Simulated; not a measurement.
# Ba2BiYI6, PBEsol: a self-consistent calculation at fixed positions

Program: an electronic-structure code (development build), plane waves with its own PAW datasets. The cell is a known structure type with other elements put in, then strained and with its atoms displaced. It was generated, and needn't be a real material.

## Input

Lengths are in Å, energies in eV and positions fractional. Keys for the starting density, mixing and convergence are left out.

```yaml
crystal:
  lattice:
    - [0.058984, 5.643551, 5.524948]
    - [5.62527, 0.03153, 5.552403]
    - [5.68541, 5.731145, -0.02861]
  atoms:
    - { symbol: Ba, position: [0.263385, 0.265273, 0.237646] }
    - { symbol: Ba, position: [0.752039, 0.743455, 0.753562] }
    - { symbol: Bi, position: [0.012366, 0.008555, 0.981173] }
    - { symbol: "Y", position: [0.510799, 0.486581, 0.504116] }
    - { symbol: I, position: [0.763565, 0.238077, 0.241003] }
    - { symbol: I, position: [0.24825, 0.772583, 0.26514] }
    - { symbol: I, position: [0.234542, 0.745048, 0.771944] }
    - { symbol: I, position: [0.726665, 0.253024, 0.752623] }
    - { symbol: I, position: [0.230974, 0.226003, 0.777221] }
    - { symbol: I, position: [0.767181, 0.744072, 0.21119] }
kpoints:
  mp_grid: { grid: [3, 3, 3], shift: [0.5, 0.5, 0.5] }
magnetization:
  spin_polarized: false
scf:
  occupations: { method: cold, width: 0.0566 }
  lower_state_search: "off"
hamiltonian:
  pseudopotentials: { kind: paw }
  xc: pbesol
total_charge: -2
basis:
  ecutwfc: 420
```

## Result

- Free energy: -72337.3133 eV per cell, -7233.7313 eV per atom (its zero depends on the PAW datasets)
- Energy extrapolated to zero smearing: -72337.3114 eV per cell
- Valence electrons: 150
- k-points at the start of the run: 14
- Spin: not polarised

Electrons near each atom are the smooth valence density's integral over a sphere (radii in Å: Ba 1.40, Bi 1.40, Y 1.40, I 1.40). The spheres may overlap, only waves up to 11 Å⁻¹ are summed, and the values aren't ionic charges.

| Atom | Electrons |
|---|---|
| Ba 1 | 7.39 |
| Ba 2 | 7.39 |
| Bi 3 | 13.42 |
| Y 4 | 9.35 |
| I 5 | 15.26 |
| I 6 | 15.24 |
| I 7 | 15.28 |
| I 8 | 15.31 |
| I 9 | 15.39 |
| I 10 | 15.25 |

Long-wave Fourier components of the smooth valence density, as its integral over the cell times exp(-iG·r), in electrons:

| h k l | d, Å | Re | Im |
|---|---|---|---|
| 0 0 1 | 6.552 | 12.2 | 1.94 |
| 1 1 1 | 6.508 | -0.88 | 0.05 |
| 0 1 0 | 6.461 | 6.76 | -1.37 |
| 1 0 0 | 6.419 | 7.14 | -0.46 |
| 1 0 1 | 5.670 | 35.7 | -0.48 |
| 0 1 1 | 5.625 | 35.0 | 0.72 |
| 1 1 0 | 5.553 | 36.0 | -1.53 |
| 1 1 2 | 4.036 | 2.37 | 8.10 |
| 0 1 -1 | 3.987 | 2.98 | 0.03 |
| 1 -1 0 | 3.952 | 2.61 | -6.46 |
| 1 0 -1 | 3.952 | 3.77 | -0.12 |
| 1 2 1 | 3.952 | 2.25 | -11.6 |
| 2 1 1 | 3.948 | 3.22 | -5.83 |
| 1 0 2 | 3.440 | 14.5 | 2.37 |

This state isn't known to be the ground state.
